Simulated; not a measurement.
# Ir4V4, a composed functional: a self-consistent calculation at fixed positions

Program: an electronic-structure code (development build), plane waves with its own PAW datasets. The cell is a crystal's, with a point defect. It was generated, and needn't be a real material.

## Input

Lengths are in Å, energies in eV and positions fractional. Keys for the starting density, mixing and convergence are left out.

```yaml
crystal:
  lattice:
    - [3.916591, 0.009206, 0.019996]
    - [0.027988, 3.945274, 3.710233]
    - [0.009575, -3.921544, 3.684969]
  atoms:
    - { symbol: Ir, position: [0.047854, 0.978768, 0.969203] }
    - { symbol: Ir, position: [0.996347, 0.514825, 0.488665] }
    - { symbol: V, position: [0.05298, 0.504016, 0.017554] }
    - { symbol: V, position: [0.993747, 0.043902, 0.478701] }
    - { symbol: Ir, position: [0.434494, 0.210536, 0.263465] }
    - { symbol: V, position: [0.516104, 0.74619, 0.783455] }
    - { symbol: Ir, position: [0.594265, 0.761938, 0.247364] }
    - { symbol: V, position: [0.518363, 0.305099, 0.743004] }
kpoints:
  mp_grid: { grid: [5, 4, 4], shift: [0.0, 0.0, 0.0] }
magnetization:
  spin_polarized: false
scf:
  occupations: { method: fermi_dirac }
  lower_state_search: "off"
hamiltonian:
  pseudopotentials: { kind: paw }
  xc: { exchange: r2scan, correlation: pbesol }
basis:
  ecutwfc: 500
```

## Result

- Free energy: -59531.4931 eV per cell, -7441.4366 eV per atom (its zero depends on the PAW datasets)
- Energy extrapolated to zero smearing: -59531.3696 eV per cell
- Valence electrons: 120
- k-points at the start of the run: 42
- Spin: not polarised

Electrons near each atom are the smooth valence density's integral over a sphere (radii in Å: Ir 1.40, V 1.40). The spheres may overlap, only waves up to 11 Å⁻¹ are summed, and the values aren't ionic charges.

| Atom | Electrons |
|---|---|
| Ir 1 | 16.32 |
| Ir 2 | 16.30 |
| V 3 | 12.54 |
| V 4 | 12.66 |
| Ir 5 | 16.43 |
| V 6 | 12.62 |
| Ir 7 | 16.37 |
| V 8 | 12.44 |

Long-wave Fourier components of the smooth valence density, as its integral over the cell times exp(-iG·r), in electrons:

| h k l | d, Å | Re | Im |
|---|---|---|---|
| 0 1 0 | 5.405 | -0.01 | 1.53 |
| 0 0 1 | 5.371 | 0.68 | -7.36 |
| 0 1 -1 | 3.933 | 5.49 | 11.6 |
| 1 0 0 | 3.916 | 2.14 | -2.12 |
| 0 1 1 | 3.697 | 4.05 | 2.52 |
| 1 1 0 | 3.188 | -9.63 | -0.85 |
| 1 0 1 | 3.171 | -1.66 | -5.53 |
| 1 0 -1 | 3.158 | -2.03 | -6.21 |
| 1 -1 0 | 3.156 | 9.10 | -1.38 |
| 1 1 -1 | 2.782 | 2.28 | -16.9 |
| 1 -1 1 | 2.769 | 2.84 | -1.11 |
| 0 2 0 | 2.703 | 1.43 | -2.12 |
| 1 1 1 | 2.702 | 4.16 | 15.9 |
| 0 0 2 | 2.686 | -0.40 | 8.74 |

This state isn't known to be the ground state.
